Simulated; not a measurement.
# Sb2Co2Sm, PBE: a self-consistent calculation at fixed positions

Program: an electronic-structure code (development build), plane waves with its own PAW datasets. The cell is disordered. It was generated, and needn't be a real material.

## Input

Lengths are in Å, energies in eV and positions fractional. Keys for the starting density, mixing and convergence are left out.

```yaml
crystal:
  lattice:
    - [4.201052, 1.017171, 0.174082]
    - [-0.101128, 4.496202, -1.334096]
    - [1.032304, 0.30908, 5.0087]
  atoms:
    - { symbol: Sb, position: [0.972728, 0.08562, 0.516952] }
    - { symbol: Sb, position: [0.236931, 0.910272, 0.990738] }
    - { symbol: Co, position: [0.52393, 0.883457, 0.508977] }
    - { symbol: Co, position: [0.997661, 0.529201, 0.827037] }
    - { symbol: Sm, position: [0.569435, 0.315287, 0.196837] }
kpoints:
  mp_grid: { grid: [5, 4, 4], shift: [0.5, 0.5, 0.0] }
magnetization:
  spin_polarized: false
scf:
  occupations: { method: fermi_dirac }
  lower_state_search: "off"
hamiltonian:
  pseudopotentials: { kind: paw }
  xc: pbe
basis:
  ecutwfc: 420
```

## Result

- Free energy: -31459.1992 eV per cell, -6291.8398 eV per atom (its zero depends on the PAW datasets)
- Energy extrapolated to zero smearing: -31458.8147 eV per cell
- Valence electrons: 80
- k-points at the start of the run: 40
- Spin: not polarised

Electrons near each atom are the smooth valence density's integral over a sphere (radii in Å: Sb 1.40, Co 1.39, Sm 1.40). The spheres may overlap, only waves up to 11 Å⁻¹ are summed, and the values aren't ionic charges.

| Atom | Electrons |
|---|---|
| Sb 1 | 13.66 |
| Sb 2 | 13.55 |
| Co 3 | 17.02 |
| Co 4 | 16.71 |
| Sm 5 | 13.95 |

Long-wave Fourier components of the smooth valence density, as its integral over the cell times exp(-iG·r), in electrons:

| h k l | d, Å | Re | Im |
|---|---|---|---|
| 0 0 1 | 4.753 | -3.96 | 4.59 |
| 0 1 0 | 4.409 | 11.3 | 2.04 |
| 1 0 0 | 4.041 | 1.77 | -1.96 |
| 0 1 -1 | 3.826 | -6.60 | 5.83 |
| 1 0 1 | 3.685 | 12.1 | 8.89 |
| 1 1 0 | 3.470 | -2.09 | -10.1 |
| 1 1 1 | 2.853 | 8.28 | -10.2 |
| 0 1 1 | 2.850 | -25.3 | -6.76 |
| 1 -1 1 | 2.803 | -14.2 | -36.3 |
| 1 1 -1 | 2.755 | -0.47 | 21.2 |
| 1 0 -1 | 2.698 | 4.58 | -27.4 |
| 1 -1 0 | 2.651 | -17.0 | -2.67 |
| 0 1 -2 | 2.399 | 34.4 | 20.1 |
| 1 0 2 | 2.393 | -1.90 | 6.02 |

This state isn't known to be the ground state.
